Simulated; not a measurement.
# Er2Cl2O4H4Tm2Ga4, PBE: a self-consistent calculation at fixed positions

Program: an electronic-structure code (development build), plane waves with its own PAW datasets. The cell is a stack of two films. It was generated, and needn't be a real material.

## Input

Lengths are in Å, energies in eV and positions fractional. Keys for the starting density, mixing and convergence are left out.

```yaml
crystal:
  lattice:
    - [5.736339, 0.007621, 0.013881]
    - [-1.644504, -5.871418, -0.07263]
    - [0.019215, 0.095857, 8.084739]
  atoms:
    - { symbol: Er, position: [0.789975, 0.24888, 0.362389] }
    - { symbol: Er, position: [0.230684, 0.038788, 0.126549] }
    - { symbol: Cl, position: [0.753637, 0.582322, 0.123223] }
    - { symbol: Cl, position: [0.274107, 0.723766, 0.371243] }
    - { symbol: O, position: [0.615063, 0.051405, 0.121898] }
    - { symbol: O, position: [0.40852, 0.24866, 0.363684] }
    - { symbol: H, position: [0.641571, 0.922368, 0.125218] }
    - { symbol: H, position: [0.380471, 0.390025, 0.364078] }
    - { symbol: O, position: [0.067647, 0.306023, 0.123876] }
    - { symbol: O, position: [0.955046, 0.986146, 0.375103] }
    - { symbol: H, position: [0.178855, 0.455889, 0.123026] }
    - { symbol: H, position: [0.856031, 0.841854, 0.373295] }
    - { symbol: Tm, position: [0.668393, 0.122844, 0.649352] }
    - { symbol: Tm, position: [0.069017, 0.724179, 0.596986] }
    - { symbol: Ga, position: [0.933427, 0.438748, 0.895866] }
    - { symbol: Ga, position: [0.330419, 0.842542, 0.892029] }
    - { symbol: Ga, position: [0.581108, 0.594065, 0.764552] }
    - { symbol: Ga, position: [0.173172, 0.189885, 0.759482] }
kpoints:
  mp_grid: { grid: [3, 3, 3], shift: [0.0, 0.0, 0.0] }
magnetization:
  spin_polarized: false
scf:
  occupations: { method: fermi_dirac }
  lower_state_search: "off"
hamiltonian:
  pseudopotentials: { kind: paw }
  xc: pbe
basis:
  ecutwfc: 420
```

## Result

- Free energy: -69624.3164 eV per cell, -3868.0176 eV per atom (its zero depends on the PAW datasets)
- Energy extrapolated to zero smearing: -69623.4678 eV per cell
- Valence electrons: 184
- k-points at the start of the run: 14
- Spin: not polarised

Electrons near each atom are the smooth valence density's integral over a sphere (radii in Å: Er 1.40, Cl 1.28, O 0.95, H 0.66, Tm 1.40, Ga 1.40). The spheres may overlap, only waves up to 11 Å⁻¹ are summed, and the values aren't ionic charges.

| Atom | Electrons |
|---|---|
| Er 1 | 20.41 |
| Er 2 | 20.34 |
| Cl 3 | 6.28 |
| Cl 4 | 6.48 |
| O 5 | 6.00 |
| O 6 | 5.92 |
| H 7 | 1.46 |
| H 8 | 1.20 |
| O 9 | 5.90 |
| O 10 | 5.95 |
| H 11 | 1.08 |
| H 12 | 1.24 |
| Tm 13 | 21.09 |
| Tm 14 | 21.24 |
| Ga 15 | 12.07 |
| Ga 16 | 12.25 |
| Ga 17 | 11.93 |
| Ga 18 | 12.00 |

Long-wave Fourier components of the smooth valence density, as its integral over the cell times exp(-iG·r), in electrons:

| h k l | d, Å | Re | Im |
|---|---|---|---|
| 0 0 1 | 8.083 | -7.62 | 10.8 |
| 0 1 0 | 5.868 | 23.2 | -20.3 |
| 1 0 0 | 5.522 | 16.1 | -1.40 |
| 0 1 -1 | 4.803 | 17.5 | 14.5 |
| 1 -1 0 | 4.708 | -38.0 | -19.7 |
| 0 1 1 | 4.696 | -20.1 | -11.1 |
| 1 0 -1 | 4.563 | -5.39 | -17.6 |
| 1 0 1 | 4.556 | -7.40 | -26.2 |
| 1 -1 1 | 4.099 | 10.7 | -6.93 |
| 0 0 2 | 4.042 | -18.8 | -11.3 |
| 1 -1 -1 | 4.038 | 17.2 | 4.47 |
| 1 1 0 | 3.568 | 15.7 | -13.8 |
| 0 1 -2 | 3.366 | -9.55 | 40.3 |
| 0 1 2 | 3.292 | 6.50 | -6.97 |

This state isn't known to be the ground state.
